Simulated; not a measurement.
# K2MnTeO6, PBE: a self-consistent calculation at fixed positions

Program: an electronic-structure code (development build), plane waves with its own PAW datasets. The cell is a known structure type with other elements put in, at an estimated volume. It was generated, and needn't be a real material.

## Input

Lengths are in Å, energies in eV and positions fractional. Keys for the starting density, mixing and convergence are left out.

```yaml
crystal:
  lattice:
    - [0.0, 4.134656, 4.134656]
    - [4.134656, 0.0, 4.134656]
    - [4.134656, 4.134656, 0.0]
  atoms:
    - { symbol: K, position: [0.25, 0.25, 0.25] }
    - { symbol: K, position: [0.75, 0.75, 0.75] }
    - { symbol: Mn, position: [0.0, 0.0, 0.0] }
    - { symbol: Te, position: [0.5, 0.5, 0.5] }
    - { symbol: O, position: [0.73535, 0.26465, 0.26465] }
    - { symbol: O, position: [0.26465, 0.73535, 0.26465] }
    - { symbol: O, position: [0.26465, 0.73535, 0.73535] }
    - { symbol: O, position: [0.73535, 0.26465, 0.73535] }
    - { symbol: O, position: [0.26465, 0.26465, 0.73535] }
    - { symbol: O, position: [0.73535, 0.73535, 0.26465] }
kpoints:
  mp_grid: { grid: [4, 4, 4], shift: [0.0, 0.0, 0.0] }
magnetization:
  spin_polarized: false
scf:
  occupations: { method: fermi_dirac, width: 0.0369 }
  lower_state_search: "off"
hamiltonian:
  pseudopotentials: { kind: paw }
  xc: pbe
basis:
  ecutwfc: 420
```

## Result

- Free energy: -17354.0485 eV per cell, -1735.4049 eV per atom (its zero depends on the PAW datasets)
- Energy extrapolated to zero smearing: -17354.0251 eV per cell
- Valence electrons: 85
- k-points at the start of the run: 8
- Spin: not polarised

Electrons near each atom are the smooth valence density's integral over a sphere (radii in Å: K 1.40, Mn 1.40, Te 1.40, O 0.95). The spheres may overlap, only waves up to 11 Å⁻¹ are summed, and the values aren't ionic charges.

| Atom | Electrons |
|---|---|
| K 1 | 7.87 |
| K 2 | 7.87 |
| Mn 3 | 13.95 |
| Te 4 | 15.09 |
| O 5 | 5.62 |
| O 6 | 5.62 |
| O 7 | 5.62 |
| O 8 | 5.62 |
| O 9 | 5.62 |
| O 10 | 5.62 |

Long-wave Fourier components of the smooth valence density, as the integral over the cell of the density times exp(-iG·r), in electrons:

| h k l | d, Å | Re | Im |
|---|---|---|---|
| 0 0 1 | 4.774 | -2.72 | 0.00 |
| 0 1 0 | 4.774 | -2.72 | 0.00 |
| 1 0 0 | 4.774 | -2.72 | 0.00 |
| 1 1 1 | 4.774 | -2.72 | 0.00 |
| 0 1 1 | 4.135 | 20.9 | 0.00 |
| 1 0 1 | 4.135 | 20.9 | 0.00 |
| 1 1 0 | 4.135 | 20.9 | 0.00 |
| 0 1 -1 | 2.924 | 20.2 | 0.00 |
| 1 0 -1 | 2.924 | 20.2 | 0.00 |
| 1 1 2 | 2.924 | 20.2 | 0.00 |
| 1 2 1 | 2.924 | 20.2 | 0.00 |
| 1 -1 0 | 2.924 | 20.2 | 0.00 |
| 2 1 1 | 2.924 | 20.2 | 0.00 |
| 0 1 2 | 2.493 | 2.01 | 0.00 |

This state isn't known to be the ground state. Spin polarisation was switched off, and a magnetic state may lie much lower.
